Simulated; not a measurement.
# CsH2P2, r2SCAN: a self-consistent calculation at fixed positions

Program: an electronic-structure code (development build), plane waves with its own PAW datasets. The cell is a known structure type with other elements put in, at an estimated volume. It was generated, and needn't be a real material.

## Input

Lengths are in Å, energies in eV and positions fractional. Keys for the starting density, mixing and convergence are left out.

```yaml
crystal:
  lattice:
    - [0.0, 3.895747, 0.0]
    - [3.895747, 0.0, 0.0]
    - [1.947874, 1.947874, -6.756716]
  atoms:
    - { symbol: Cs, position: [0.0, 0.0, 0.0] }
    - { symbol: H, position: [0.75, 0.25, 0.5] }
    - { symbol: H, position: [0.25, 0.75, 0.5] }
    - { symbol: P, position: [0.3362, 0.3362, 0.3276] }
    - { symbol: P, position: [0.6638, 0.6638, 0.6724] }
kpoints:
  mp_grid: { grid: [5, 5, 3], shift: [0.0, 0.0, 0.0] }
magnetization:
  spin_polarized: false
scf:
  occupations: { method: fermi_dirac }
  lower_state_search: "off"
hamiltonian:
  pseudopotentials: { kind: paw }
  xc: r2scan
basis:
  ecutwfc: 500
```

## Result

- Free energy: -7231.2219 eV per cell, -1446.2444 eV per atom (its zero depends on the PAW datasets)
- Energy extrapolated to zero smearing: -7231.1464 eV per cell
- Valence electrons: 21
- k-points at the start of the run: 24
- Spin: not polarised

Electrons near each atom are the smooth valence density's integral over a sphere (radii in Å: Cs 1.40, H 0.66, P 1.39). The spheres may overlap, only waves up to 11 Å⁻¹ are summed, and the values aren't ionic charges.

| Atom | Electrons |
|---|---|
| Cs 1 | 6.71 |
| H 2 | 0.46 |
| H 3 | 0.46 |
| P 4 | 3.95 |
| P 5 | 3.95 |

Long-wave Fourier components of the smooth valence density, as its integral over the cell times exp(-iG·r), in electrons:

| h k l | d, Å | Re | Im |
|---|---|---|---|
| 0 0 1 | 6.757 | 1.32 | 0.00 |
| 0 1 0 | 3.743 | 1.64 | 0.00 |
| 0 1 1 | 3.743 | 1.64 | 0.00 |
| 1 0 0 | 3.743 | 1.64 | 0.00 |
| 1 0 1 | 3.743 | 1.64 | 0.00 |
| 0 0 2 | 3.378 | 2.54 | 0.00 |
| 0 1 2 | 2.947 | 6.02 | 0.00 |
| 0 1 -1 | 2.947 | 6.02 | 0.00 |
| 1 0 2 | 2.947 | 6.02 | 0.00 |
| 1 0 -1 | 2.947 | 6.02 | 0.00 |
| 1 1 1 | 2.755 | 4.06 | 0.00 |
| 1 -1 0 | 2.755 | 4.07 | 0.00 |
| 1 1 0 | 2.551 | 2.02 | 0.00 |
| 1 1 2 | 2.551 | 2.03 | 0.00 |

This state isn't known to be the ground state.
